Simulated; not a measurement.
# AgBiSe2, PBEsol: a self-consistent calculation at fixed positions

Program: an electronic-structure code (development build), plane waves with its own PAW datasets. The cell matches entry 9011022 of the Crystallography Open Database, at 0.982 times its volume per atom.

## Input

Lengths are in Å, energies in eV and positions fractional. Keys for the starting density, mixing and convergence are left out.

```yaml
crystal:
  lattice:
    - [1.227416, -3.952909, 0.0]
    - [0.0, 2.167008, -3.52649]
    - [5.75152, 3.952909, 0.0]
  atoms:
    - { symbol: Ag, position: [0.0, 0.0, 0.0] }
    - { symbol: Bi, position: [0.5, 0.5, 0.5] }
    - { symbol: Se, position: [0.26, 0.74, 0.78] }
    - { symbol: Se, position: [0.74, 0.26, 0.22] }
kpoints:
  mp_grid: { grid: [5, 5, 3], shift: [0.0, 0.0, 0.5] }
magnetization:
  spin_polarized: false
scf:
  occupations: { method: fermi_dirac, width: 0.0911 }
  lower_state_search: "off"
hamiltonian:
  pseudopotentials: { kind: paw }
  xc: pbesol
basis:
  ecutwfc: 420
```

## Result

- Free energy: -30613.5834 eV per cell, -7653.3959 eV per atom (its zero depends on the PAW datasets)
- Energy extrapolated to zero smearing: -30613.5758 eV per cell
- Valence electrons: 66
- k-points at the start of the run: 24
- Spin: not polarised

Electrons near each atom are the smooth valence density's integral over a sphere (radii in Å: Ag 1.40, Bi 1.40, Se 1.40). The spheres may overlap, only waves up to 11 Å⁻¹ are summed, and the values aren't ionic charges.

| Atom | Electrons |
|---|---|
| Ag 1 | 17.99 |
| Bi 2 | 12.62 |
| Se 3 | 14.94 |
| Se 4 | 14.94 |

Long-wave Fourier components of the smooth valence density, as its integral over the cell times exp(-iG·r), in electrons:

| h k l | d, Å | Re | Im |
|---|---|---|---|
| 0 0 1 | 6.557 | 10.0 | 0.00 |
| 0 1 0 | 3.526 | 3.38 | 0.00 |
| 1 -1 -1 | 3.526 | 3.38 | 0.00 |
| 1 0 0 | 3.526 | 3.38 | 0.00 |
| 0 1 1 | 3.368 | -0.74 | 0.00 |
| 1 0 -1 | 3.368 | -0.74 | 0.00 |
| 1 -1 0 | 3.368 | -0.74 | 0.00 |
| 0 0 2 | 3.279 | 0.55 | 0.00 |
| 0 1 -1 | 2.897 | 40.4 | 0.00 |
| 1 0 1 | 2.897 | 40.4 | 0.00 |
| 1 -1 -2 | 2.897 | 40.4 | 0.00 |
| 0 1 2 | 2.650 | -1.46 | 0.00 |
| 1 0 -2 | 2.650 | -1.46 | 0.00 |
| 1 -1 1 | 2.650 | -1.46 | 0.00 |

This state isn't known to be the ground state.
